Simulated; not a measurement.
# Mn6Rh5As6, PBE: a self-consistent calculation at fixed positions

Program: an electronic-structure code (development build), plane waves with its own PAW datasets. The cell is a crystal's, with a point defect. It was generated, and needn't be a real material.

## Input

Lengths are in Å, energies in eV and positions fractional. Keys for the starting density, mixing and convergence are left out.

```yaml
crystal:
  lattice:
    - [6.528666, 0.175086, 0.028353]
    - [-3.096459, 5.515614, 3.804513]
    - [0.032491, 0.085967, 7.507443]
  atoms:
    - { symbol: Mn, position: [0.574344, 0.998679, 0.251395], spin: 4.5 }
    - { symbol: Mn, position: [0.583588, 0.003303, 0.746564], spin: 4.5 }
    - { symbol: Mn, position: [0.428542, 0.421178, 0.042542], spin: 4.5 }
    - { symbol: Mn, position: [0.424581, 0.421049, 0.537815], spin: 4.5 }
    - { symbol: Mn, position: [0.00115, 0.586218, 0.458271], spin: 4.5 }
    - { symbol: Mn, position: [0.003427, 0.579811, 0.969706], spin: 4.5 }
    - { symbol: Rh, position: [0.251111, 0.99685, 0.506966], spin: 1.0 }
    - { symbol: Rh, position: [0.742684, 0.741056, 0.125333], spin: 1.0 }
    - { symbol: Rh, position: [0.744517, 0.737594, 0.641806], spin: 1.0 }
    - { symbol: Rh, position: [0.998057, 0.24798, 0.383201], spin: 1.0 }
    - { symbol: Rh, position: [0.996531, 0.253787, 0.871798], spin: 1.0 }
    - { symbol: As, position: [0.001876, 0.000908, 0.251379] }
    - { symbol: As, position: [0.002747, 0.006234, 0.748752] }
    - { symbol: As, position: [0.33138, 0.665832, 0.162573] }
    - { symbol: As, position: [0.333504, 0.670402, 0.669059] }
    - { symbol: As, position: [0.662654, 0.334244, 0.340058] }
    - { symbol: As, position: [0.661062, 0.33066, 0.829759] }
kpoints:
  mp_grid: { grid: [3, 3, 3], shift: [0.0, 0.0, 0.5] }
magnetization:
  spin_polarized: true
scf:
  occupations: { method: fermi_dirac, width: 0.1053 }
hamiltonian:
  pseudopotentials: { kind: paw }
  xc: pbe
basis:
  ecutwfc: 420
```

## Result

- Free energy: -84548.6833 eV per cell, -4973.4520 eV per atom (its zero depends on the PAW datasets)
- Energy extrapolated to zero smearing: -84548.4706 eV per cell
- Valence electrons: 265
- k-points at the start of the run: 14
- Spin: collinear

Electrons near each atom are the smooth valence density's integral over a sphere (radii in Å: Mn 1.40, Rh 1.40, As 1.40). The spheres may overlap, only waves up to 11 Å⁻¹ are summed, and the values aren't ionic charges. The spin moments are the program's own, from other spheres that don't overlap.

| Atom | Electrons | Spin moment, μB |
|---|---|---|
| Mn 1 | 14.09 | 3.64 |
| Mn 2 | 14.19 | 3.50 |
| Mn 3 | 14.19 | 3.53 |
| Mn 4 | 14.18 | 3.50 |
| Mn 5 | 14.16 | 3.54 |
| Mn 6 | 14.15 | 3.60 |
| Rh 7 | 16.52 | 0.02 |
| Rh 8 | 16.46 | 0.01 |
| Rh 9 | 16.48 | 0.03 |
| Rh 10 | 16.53 | 0.05 |
| Rh 11 | 16.45 | -0.01 |
| As 12 | 14.36 | -0.08 |
| As 13 | 14.52 | -0.06 |
| As 14 | 14.28 | -0.09 |
| As 15 | 14.45 | -0.07 |
| As 16 | 14.49 | -0.08 |
| As 17 | 14.38 | -0.08 |

Long-wave Fourier components of the smooth valence density, as the integral over the cell of the density times exp(-iG·r), in electrons:

| h k l | d, Å | Re | Im |
|---|---|---|---|
| 0 1 1 | 6.286 | -15.2 | 3.47 |
| 0 0 1 | 6.154 | -15.4 | 1.87 |
| 1 0 0 | 5.761 | 7.15 | 14.9 |
| 0 1 0 | 5.553 | -6.89 | 0.13 |
| 1 -1 0 | 5.496 | 8.50 | 12.2 |
| 1 0 1 | 4.942 | -1.60 | 14.3 |
| 1 -1 -1 | 4.904 | 1.56 | 14.4 |
| 1 1 1 | 3.799 | 0.15 | 13.4 |
| 0 1 2 | 3.753 | 15.4 | -0.88 |
| 1 0 -1 | 3.724 | 0.90 | 12.4 |
| 1 -2 -1 | 3.630 | 0.40 | 10.3 |
| 1 -1 1 | 3.593 | -0.21 | 13.1 |
| 0 2 1 | 3.351 | -11.0 | -2.94 |
| 1 1 0 | 3.297 | 15.8 | 2.23 |

This state isn't known to be the ground state.
